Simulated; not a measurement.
# F6NaMnCs2, PBE: a self-consistent calculation at fixed positions

Program: an electronic-structure code (development build), plane waves with its own PAW datasets. The cell is strained, with displaced atoms. It was generated, and needn't be a real material.

## Input

Lengths are in Å, energies in eV and positions fractional. Keys for the starting density, mixing and convergence are left out.

```yaml
crystal:
  lattice:
    - [-0.034343, 4.427499, 4.485354]
    - [4.31659, 0.113588, 4.337423]
    - [4.40264, 4.365617, 0.027539]
  atoms:
    - { symbol: F, position: [0.779281, 0.225923, 0.2253] }
    - { symbol: F, position: [0.203389, 0.842732, 0.209069] }
    - { symbol: F, position: [0.243517, 0.818194, 0.746855] }
    - { symbol: F, position: [0.746877, 0.18779, 0.834777] }
    - { symbol: F, position: [0.213965, 0.199608, 0.79779] }
    - { symbol: F, position: [0.782829, 0.751305, 0.209402] }
    - { symbol: Na, position: [0.487525, 0.51899, 0.523932] }
    - { symbol: Mn, position: [0.022661, 0.052724, 0.953482] }
    - { symbol: Cs, position: [0.25155, 0.250985, 0.236777] }
    - { symbol: Cs, position: [0.745402, 0.765525, 0.746182] }
kpoints:
  mp_grid: { grid: [4, 4, 4], shift: [0.5, 0.0, 0.0] }
magnetization:
  spin_polarized: false
scf:
  occupations: { method: fermi_dirac }
  lower_state_search: "off"
hamiltonian:
  pseudopotentials: { kind: paw }
  xc: pbe
basis:
  ecutwfc: 420
```

## Result

- Free energy: -21582.5450 eV per cell, -2158.2545 eV per atom (its zero depends on the PAW datasets)
- Energy extrapolated to zero smearing: -21582.3716 eV per cell
- Valence electrons: 84
- k-points at the start of the run: 32
- Spin: not polarised

Electrons near each atom are the smooth valence density's integral over a sphere (radii in Å: F 0.96, Na 1.40, Mn 1.40, Cs 1.40). The spheres may overlap, only waves up to 11 Å⁻¹ are summed, and the values aren't ionic charges.

| Atom | Electrons |
|---|---|
| F 1 | 6.69 |
| F 2 | 6.72 |
| F 3 | 6.72 |
| F 4 | 6.73 |
| F 5 | 7.01 |
| F 6 | 6.67 |
| Na 7 | 8.24 |
| Mn 8 | 16.89 |
| Cs 9 | 6.73 |
| Cs 10 | 6.72 |

Long-wave Fourier components of the smooth valence density, as its integral over the cell times exp(-iG·r), in electrons:

| h k l | d, Å | Re | Im |
|---|---|---|---|
| 1 0 0 | 5.140 | 10.7 | -2.00 |
| 1 1 1 | 5.088 | 9.27 | -0.88 |
| 0 0 1 | 5.044 | 14.3 | 3.85 |
| 0 1 0 | 4.914 | 16.6 | -3.75 |
| 1 1 0 | 4.394 | 20.4 | -9.25 |
| 0 1 1 | 4.375 | 21.8 | -3.13 |
| 1 0 1 | 4.337 | 23.5 | 0.45 |
| 2 1 1 | 3.151 | 12.6 | -8.69 |
| 1 0 -1 | 3.144 | 12.2 | 1.39 |
| 1 1 2 | 3.100 | 13.4 | 3.17 |
| 1 -1 0 | 3.061 | 14.9 | -0.93 |
| 1 2 1 | 3.058 | 11.9 | -9.81 |
| 0 1 -1 | 3.026 | 14.7 | -10.9 |
| 2 1 0 | 2.693 | -6.98 | -7.17 |

This state isn't known to be the ground state.
